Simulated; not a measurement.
# Tm2Tl2O2, PBE0: a self-consistent calculation at fixed positions

Program: an electronic-structure code (development build), plane waves with its own PAW datasets. The cell is a known structure type with other elements put in, at an estimated volume. It was generated, and needn't be a real material.

## Input

Lengths are in Å, energies in eV and positions fractional. Keys for the starting density, mixing and convergence are left out.

```yaml
crystal:
  lattice:
    - [3.69136833, 0.0, 0.0]
    - [0.0, 3.69136833, 0.0]
    - [0.0, 0.0, 8.19149242]
  atoms:
    - { symbol: Tm, position: [0.75, 0.75, 0.36724], spin: 2.0 }
    - { symbol: Tm, position: [0.25, 0.25, 0.63276], spin: 2.0 }
    - { symbol: Tl, position: [0.25, 0.25, 0.1718], spin: 0.0 }
    - { symbol: Tl, position: [0.75, 0.75, 0.8282], spin: 0.0 }
    - { symbol: O, position: [0.75, 0.25, 0.5], spin: 0.0 }
    - { symbol: O, position: [0.25, 0.75, 0.5], spin: 0.0 }
kpoints:
  mp_grid: { grid: [3, 3, 1], shift: [0, 0, 0] }
magnetization:
  spin_polarized: true
scf:
  occupations: { method: fermi_dirac }
hamiltonian:
  pseudopotentials: { kind: paw }
  xc: pbe0
basis:
  ecutwfc: 420
```

## Result

The hybrid ran on the mesh above. Its free energy and density were then corrected to a 5×5×3 mesh, by adding the change that a PBE run showed between the two meshes.

- Free energy: -49846.9295 eV per cell, -8307.8216 eV per atom (its zero depends on the PAW datasets)
- Valence electrons: 84
- Spin: collinear
- Total spin moment of the cell: about 3.8 μB

Electrons near each atom are the smooth valence density's integral over a sphere (radii in Å: Tm 1.40, Tl 1.40, O 0.95). The spheres may overlap, only waves up to 11 Å⁻¹ are summed, and the values aren't ionic charges. The spin moments are the program's own, from other spheres that don't overlap.

| Atom | Electrons | Spin moment, μB |
|---|---|---|
| Tm 1 | 21.12 | 1.97 |
| Tm 2 | 21.12 | 1.97 |
| Tl 3 | 11.38 | 0.03 |
| Tl 4 | 11.38 | 0.03 |
| O 5 | 5.90 | 0.01 |
| O 6 | 5.90 | 0.01 |

Long-wave Fourier components of the smooth valence density, as its integral over the cell times exp(-iG·r), in electrons:

| h k l | d, Å | Re | Im |
|---|---|---|---|
| 0 0 1 | 8.191 | -29.3 | 0.00 |
| 0 0 2 | 4.096 | -3.12 | 0.00 |
| 0 1 1 | 3.365 | 11.0 | 0.00 |
| 0 1 -1 | 3.365 | -11.0 | -0.01 |
| 1 0 1 | 3.365 | 11.0 | 0.00 |
| 1 0 -1 | 3.365 | -11.0 | 0.01 |
| 0 1 2 | 2.742 | -39.7 | 0.00 |
| 0 1 -2 | 2.742 | 39.6 | 0.00 |
| 1 0 2 | 2.742 | -39.7 | 0.00 |
| 1 0 -2 | 2.742 | 39.6 | 0.00 |
| 0 0 3 | 2.731 | 2.61 | 0.00 |
| 1 1 0 | 2.610 | -31.9 | 0.00 |
| 1 -1 0 | 2.610 | 31.8 | 0.00 |
| 1 1 1 | 2.487 | 5.57 | 0.00 |

This state isn't known to be the ground state. A hybrid can settle in a wrong state on a partly filled d or f shell, so these values are doubtful.
